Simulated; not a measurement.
# Co2Cl2, r2SCAN0: a self-consistent calculation at fixed positions

Program: an electronic-structure code (development build), plane waves with its own PAW datasets. The cell is a known structure type with other elements put in, at an estimated volume. It was generated, and needn't be a real material.

## Input

Lengths are in Å, energies in eV and positions fractional. Keys for the starting density, mixing and convergence are left out.

```yaml
crystal:
  lattice:
    - [3.96091524, 0.0, 0.0]
    - [-1.98045812, 3.43025727, 0.0]
    - [0.0, 0.0, 5.16745867]
  atoms:
    - { symbol: Co, position: [0.0, 0.0, 0.0], spin: 3.0 }
    - { symbol: Co, position: [0.0, 0.0, 0.5], spin: -3.0 }
    - { symbol: Cl, position: [0.3333, 0.6667, 0.25] }
    - { symbol: Cl, position: [0.6666, 0.3333, 0.75] }
kpoints:
  mp_grid: { grid: [5, 5, 4], shift: [0, 0, 0] }
magnetization:
  spin_polarized: true
scf:
  occupations: { method: gaussian, width: 0.1296 }
hamiltonian:
  pseudopotentials: { kind: paw }
  xc: r2scan0
basis:
  ecutwfc: 500
```

## Result

- Free energy: -12427.7497 eV per cell, -3106.9374 eV per atom (its zero depends on the PAW datasets)
- Energy extrapolated to zero smearing: -12427.7497 eV per cell
- Valence electrons: 48
- k-points at the start of the run: 33
- Spin: collinear
- Total spin moment of the cell: about 0.0 μB

Electrons near each atom are the smooth valence density's integral over a sphere (radii in Å: Co 1.39, Cl 1.28). The spheres may overlap, only waves up to 11 Å⁻¹ are summed, and the values aren't ionic charges. The spin moments are the program's own, from other spheres that don't overlap.

| Atom | Electrons | Spin moment, μB |
|---|---|---|
| Co 1 | 16.17 | 1.96 |
| Co 2 | 16.17 | -1.96 |
| Cl 3 | 6.28 | 0.00 |
| Cl 4 | 6.28 | 0.00 |

Long-wave Fourier components of the smooth valence density, as its integral over the cell times exp(-iG·r), in electrons:

| h k l | d, Å | Re | Im |
|---|---|---|---|
| 0 1 0 | 3.430 | 22.7 | 0.00 |
| 1 -1 0 | 3.430 | 22.7 | 0.00 |
| 1 0 0 | 3.430 | 22.7 | 0.00 |
| 0 1 1 | 2.858 | 5.61 | 0.00 |
| 0 1 -1 | 2.858 | -5.61 | 0.00 |
| 1 -1 1 | 2.858 | 5.61 | 0.00 |
| 1 -1 -1 | 2.858 | -5.61 | 0.00 |
| 1 0 1 | 2.858 | -5.61 | 0.00 |
| 1 0 -1 | 2.858 | 5.61 | 0.00 |
| 0 0 2 | 2.584 | 17.9 | 0.00 |
| 0 1 2 | 2.064 | 21.4 | 0.00 |
| 0 1 -2 | 2.064 | 21.4 | 0.00 |
| 1 -1 2 | 2.064 | 21.4 | 0.00 |
| 1 -1 -2 | 2.064 | 21.4 | 0.00 |

This state isn't known to be the ground state.
